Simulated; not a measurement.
# GeRbI3Br, r2SCAN: a self-consistent calculation at fixed positions

Program: an electronic-structure code (development build), plane waves with its own PAW datasets. The cell is a crystal's, with a point defect. It was generated, and needn't be a real material.

## Input

Lengths are in Å, energies in eV and positions fractional. Keys for the starting density, mixing and convergence are left out.

```yaml
crystal:
  lattice:
    - [6.370629, 0.00359, 0.147124]
    - [0.00359, 6.358139, 0.01307]
    - [0.147124, 0.01307, 6.158515]
  atoms:
    - { symbol: Ge, position: [0.008006, 0.992124, 0.008383] }
    - { symbol: Rb, position: [0.490811, 0.494429, 0.506239] }
    - { symbol: I, position: [0.489633, 0.972851, 0.000135] }
    - { symbol: I, position: [0.9882, 0.498013, 0.010307] }
    - { symbol: I, position: [0.990491, 0.974668, 0.503804] }
    - { symbol: Br, position: [0.788682, 0.175265, 0.200212] }
kpoints:
  mp_grid: { grid: [3, 3, 3], shift: [0.0, 0.5, 0.5] }
magnetization:
  spin_polarized: false
scf:
  occupations: { method: fermi_dirac }
  lower_state_search: "off"
hamiltonian:
  pseudopotentials: { kind: paw }
  xc: r2scan
total_charge: -1
basis:
  ecutwfc: 500
```

## Result

- Free energy: -32951.2434 eV per cell, -5491.8739 eV per atom (its zero depends on the PAW datasets)
- Energy extrapolated to zero smearing: -32951.2354 eV per cell
- Valence electrons: 82
- k-points at the start of the run: 14
- Spin: not polarised

Electrons near each atom are the smooth valence density's integral over a sphere (radii in Å: Ge 1.40, Rb 1.40, I 1.40, Br 1.40). The spheres may overlap, only waves up to 11 Å⁻¹ are summed, and the values aren't ionic charges.

| Atom | Electrons |
|---|---|
| Ge 1 | 12.93 |
| Rb 2 | 7.44 |
| I 3 | 15.21 |
| I 4 | 15.19 |
| I 5 | 15.21 |
| Br 6 | 6.70 |

Long-wave Fourier components of the smooth valence density, as its integral over the cell times exp(-iG·r), in electrons:

| h k l | d, Å | Re | Im |
|---|---|---|---|
| 1 0 0 | 6.365 | 21.8 | 5.47 |
| 0 1 0 | 6.358 | 22.7 | 0.10 |
| 0 0 1 | 6.153 | 22.1 | -6.30 |
| 1 0 1 | 4.532 | 8.91 | -1.95 |
| 1 1 0 | 4.501 | 8.87 | 0.21 |
| 1 -1 0 | 4.496 | 0.46 | 1.22 |
| 0 1 1 | 4.431 | 0.70 | -2.10 |
| 0 1 -1 | 4.413 | 8.76 | 1.14 |
| 1 0 -1 | 4.324 | 0.06 | 2.73 |
| 1 1 1 | 3.697 | -27.6 | -9.51 |
| 1 -1 1 | 3.684 | -28.5 | 4.78 |
| 1 -1 -1 | 3.579 | -32.4 | -2.20 |
| 1 1 -1 | 3.572 | -28.2 | -3.67 |
| 2 0 0 | 3.183 | 43.1 | 5.17 |

This state isn't known to be the ground state.
